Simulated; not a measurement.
# F4Mn2, a composed functional: a self-consistent calculation at fixed positions

Program: an electronic-structure code (development build), plane waves with its own PAW datasets. The cell is a known structure type with other elements put in, at an estimated volume. It was generated, and needn't be a real material.

## Input

Lengths are in Å, energies in eV and positions fractional. Keys for the starting density, mixing and convergence are left out.

```yaml
crystal:
  lattice:
    - [4.502836, 0.0, 0.0]
    - [0.0, 4.502836, 0.0]
    - [0.0, 0.0, 2.975572]
  atoms:
    - { symbol: F, position: [0.3018, 0.3018, 0.0] }
    - { symbol: F, position: [0.1982, 0.8018, 0.5] }
    - { symbol: F, position: [0.6982, 0.6982, 0.0] }
    - { symbol: F, position: [0.8018, 0.1982, 0.5] }
    - { symbol: Mn, position: [0.0, 0.0, 0.0] }
    - { symbol: Mn, position: [0.5, 0.5, 0.5] }
kpoints:
  mp_grid: { grid: [3, 3, 4], shift: [0, 0, 0] }
magnetization:
  spin_polarized: false
scf:
  occupations: { method: fermi_dirac, width: 0.0233 }
hamiltonian:
  pseudopotentials: { kind: paw }
  xc: { exchange: pbe, correlation: pbe, exx: { coeff: 0.233 } }
basis:
  ecutwfc: 420
```

## Result

The hybrid ran on the mesh above. Its free energy and density were then corrected to a 4×4×6 mesh, by adding the change that a PBE run showed between the two meshes.

- Free energy: -11026.4885 eV per cell, -1837.7481 eV per atom (its zero depends on the PAW datasets)
- Valence electrons: 58
- k-points at the start of the run: 9
- Spin: not polarised

Electrons near each atom are the smooth valence density's integral over a sphere (radii in Å: F 0.96, Mn 1.40). The spheres may overlap, only waves up to 11 Å⁻¹ are summed, and the values aren't ionic charges.

| Atom | Electrons |
|---|---|
| F 1 | 6.83 |
| F 2 | 6.83 |
| F 3 | 6.83 |
| F 4 | 6.83 |
| Mn 5 | 15.34 |
| Mn 6 | 15.34 |

Long-wave Fourier components of the smooth valence density, as its integral over the cell times exp(-iG·r), in electrons:

| h k l | d, Å | Re | Im |
|---|---|---|---|
| 1 1 0 | 3.184 | 23.7 | 0.00 |
| 1 -1 0 | 3.184 | 23.7 | 0.00 |
| 0 1 1 | 2.482 | 12.1 | 0.00 |
| 0 1 -1 | 2.482 | 12.1 | 0.00 |
| 1 0 1 | 2.482 | 12.1 | 0.00 |
| 1 0 -1 | 2.482 | 12.1 | 0.00 |
| 0 2 0 | 2.251 | 2.75 | 0.00 |
| 2 0 0 | 2.251 | 2.75 | 0.00 |
| 1 1 1 | 2.174 | -15.5 | 0.00 |
| 1 1 -1 | 2.174 | -15.5 | 0.00 |
| 1 -1 1 | 2.174 | 15.5 | 0.00 |
| 1 -1 -1 | 2.174 | 15.5 | 0.00 |
| 1 2 0 | 2.014 | 9.26 | 0.00 |
| 1 -2 0 | 2.014 | -9.26 | 0.00 |

This state isn't known to be the ground state.
